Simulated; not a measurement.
# Sb4Se3, r2SCAN: a self-consistent calculation at fixed positions

Program: an electronic-structure code (development build), plane waves with its own PAW datasets. The cell is a known structure type with other elements put in, then strained and with its atoms displaced. It was generated, and needn't be a real material.

## Input

Lengths are in Å, energies in eV and positions fractional. Keys for the starting density, mixing and convergence are left out.

```yaml
crystal:
  lattice:
    - [4.161519, 0.011876, 0.010587]
    - [-2.070475, 3.588841, -0.004821]
    - [-2.044273, 1.194021, 12.929658]
  atoms:
    - { symbol: Sb, position: [0.090284, 0.801966, 0.422624] }
    - { symbol: Sb, position: [0.84475, 0.094687, 0.558256] }
    - { symbol: Sb, position: [0.273663, 0.68724, 0.875577] }
    - { symbol: Sb, position: [0.696018, 0.28777, 0.126261] }
    - { symbol: Se, position: [0.438577, 0.612518, 0.259344] }
    - { symbol: Se, position: [0.535528, 0.340066, 0.75852] }
    - { symbol: Se, position: [0.010016, 0.003697, 0.999297] }
kpoints:
  mp_grid: { grid: [5, 5, 2], shift: [0.5, 0.5, 0.0] }
magnetization:
  spin_polarized: false
scf:
  occupations: { method: gaussian, width: 0.0163 }
  lower_state_search: "off"
hamiltonian:
  pseudopotentials: { kind: paw }
  xc: r2scan
basis:
  ecutwfc: 500
```

## Result

- Free energy: -42431.4487 eV per cell, -6061.6355 eV per atom (its zero depends on the PAW datasets)
- Energy extrapolated to zero smearing: -42431.4487 eV per cell
- Valence electrons: 108
- k-points at the start of the run: 26
- Spin: not polarised

Electrons near each atom are the smooth valence density's integral over a sphere (radii in Å: Sb 1.40, Se 1.40). The spheres may overlap, only waves up to 11 Å⁻¹ are summed, and the values aren't ionic charges.

| Atom | Electrons |
|---|---|
| Sb 1 | 13.00 |
| Sb 2 | 12.98 |
| Sb 3 | 12.93 |
| Sb 4 | 12.87 |
| Se 5 | 14.89 |
| Se 6 | 14.93 |
| Se 7 | 15.07 |

Long-wave Fourier components of the smooth valence density, as its integral over the cell times exp(-iG·r), in electrons:

| h k l | d, Å | Re | Im |
|---|---|---|---|
| 0 0 1 | 12.935 | 9.57 | -1.62 |
| 0 0 2 | 6.467 | 2.59 | 5.43 |
| 0 0 3 | 4.312 | -9.00 | -0.71 |
| 1 0 0 | 3.596 | -1.49 | -0.14 |
| 0 1 0 | 3.579 | 1.82 | 0.76 |
| 1 -1 -1 | 3.576 | -4.15 | -2.27 |
| 1 0 -1 | 3.547 | -5.09 | -2.57 |
| 1 -1 0 | 3.535 | 2.22 | -1.10 |
| 0 1 1 | 3.535 | 8.14 | -1.52 |
| 1 0 1 | 3.389 | -3.00 | -4.75 |
| 0 1 -1 | 3.370 | -13.3 | -7.60 |
| 1 -1 -2 | 3.364 | -2.82 | 3.14 |
| 1 0 -2 | 3.268 | 13.7 | 1.36 |
| 1 -1 1 | 3.266 | 8.33 | -2.85 |

This state isn't known to be the ground state.
